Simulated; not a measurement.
# Co2Dy2Si4, r2SCAN: a self-consistent calculation at fixed positions

Program: an electronic-structure code (development build), plane waves with its own PAW datasets. The cell is a slab in vacuum. It was generated, and needn't be a real material.

## Input

Lengths are in Å, energies in eV and positions fractional. Keys for the starting density, mixing and convergence are left out.

```yaml
crystal:
  lattice:
    - [3.894273, 0.0, 0.0]
    - [-1.967957, -8.0475, 0.0]
    - [0.0, 0.0, 16.730304]
  atoms:
    - { symbol: Co, position: [0.326973, 0.680981, 0.05847] }
    - { symbol: Co, position: [0.677285, 0.300924, 0.170492] }
    - { symbol: Dy, position: [0.896318, 0.778002, 0.173003] }
    - { symbol: Dy, position: [0.060117, 0.1934, 0.058568] }
    - { symbol: Si, position: [0.550679, 0.054678, 0.172633] }
    - { symbol: Si, position: [0.454726, 0.940717, 0.058646] }
    - { symbol: Si, position: [0.679269, 0.487034, 0.060502] }
    - { symbol: Si, position: [0.236095, 0.4892, 0.176527] }
kpoints:
  mp_grid: { grid: [5, 3, 1], shift: [0.5, 0.5, 0.0] }
magnetization:
  spin_polarized: false
scf:
  occupations: { method: fermi_dirac }
  lower_state_search: standard
hamiltonian:
  pseudopotentials: { kind: paw }
  xc: r2scan
basis:
  ecutwfc: 500
```

## Result

- Free energy: -34043.8353 eV per cell, -4255.4794 eV per atom (its zero depends on the PAW datasets)
- Energy extrapolated to zero smearing: -34043.5043 eV per cell
- Valence electrons: 90
- k-points at the start of the run: 8
- Spin: not polarised

Electrons near each atom are the smooth valence density's integral over a sphere (radii in Å: Co 1.39, Dy 1.40, Si 1.40). The spheres may overlap, only waves up to 11 Å⁻¹ are summed, and the values aren't ionic charges.

| Atom | Electrons |
|---|---|
| Co 1 | 16.86 |
| Co 2 | 17.07 |
| Dy 3 | 17.87 |
| Dy 4 | 17.95 |
| Si 5 | 4.04 |
| Si 6 | 3.87 |
| Si 7 | 3.33 |
| Si 8 | 3.30 |

Long-wave Fourier components of the smooth valence density, as the integral over the cell of the density times exp(-iG·r), in electrons:

| h k l | d, Å | Re | Im |
|---|---|---|---|
| 0 0 1 | 16.730 | 61.9 | -54.9 |
| 0 0 2 | 8.365 | 7.53 | -62.6 |
| 0 1 0 | 8.047 | -2.68 | -0.24 |
| 0 1 1 | 7.252 | -1.01 | 1.20 |
| 0 1 -1 | 7.252 | -2.03 | -2.90 |
| 0 1 2 | 5.800 | 0.38 | 0.51 |
| 0 1 -2 | 5.800 | 0.93 | -3.69 |
| 0 0 3 | 5.577 | -21.0 | -30.3 |
| 0 1 3 | 4.584 | 0.16 | -0.45 |
| 0 1 -3 | 4.584 | 3.05 | -1.37 |
| 0 0 4 | 4.183 | -10.0 | -2.51 |
| 0 2 0 | 4.024 | -39.0 | -6.33 |
| 0 2 1 | 3.912 | -22.2 | 13.9 |
| 0 2 -1 | 3.912 | -30.4 | -36.8 |

This state isn't known to be the ground state. Spin polarisation was switched off, and a magnetic state may lie much lower.
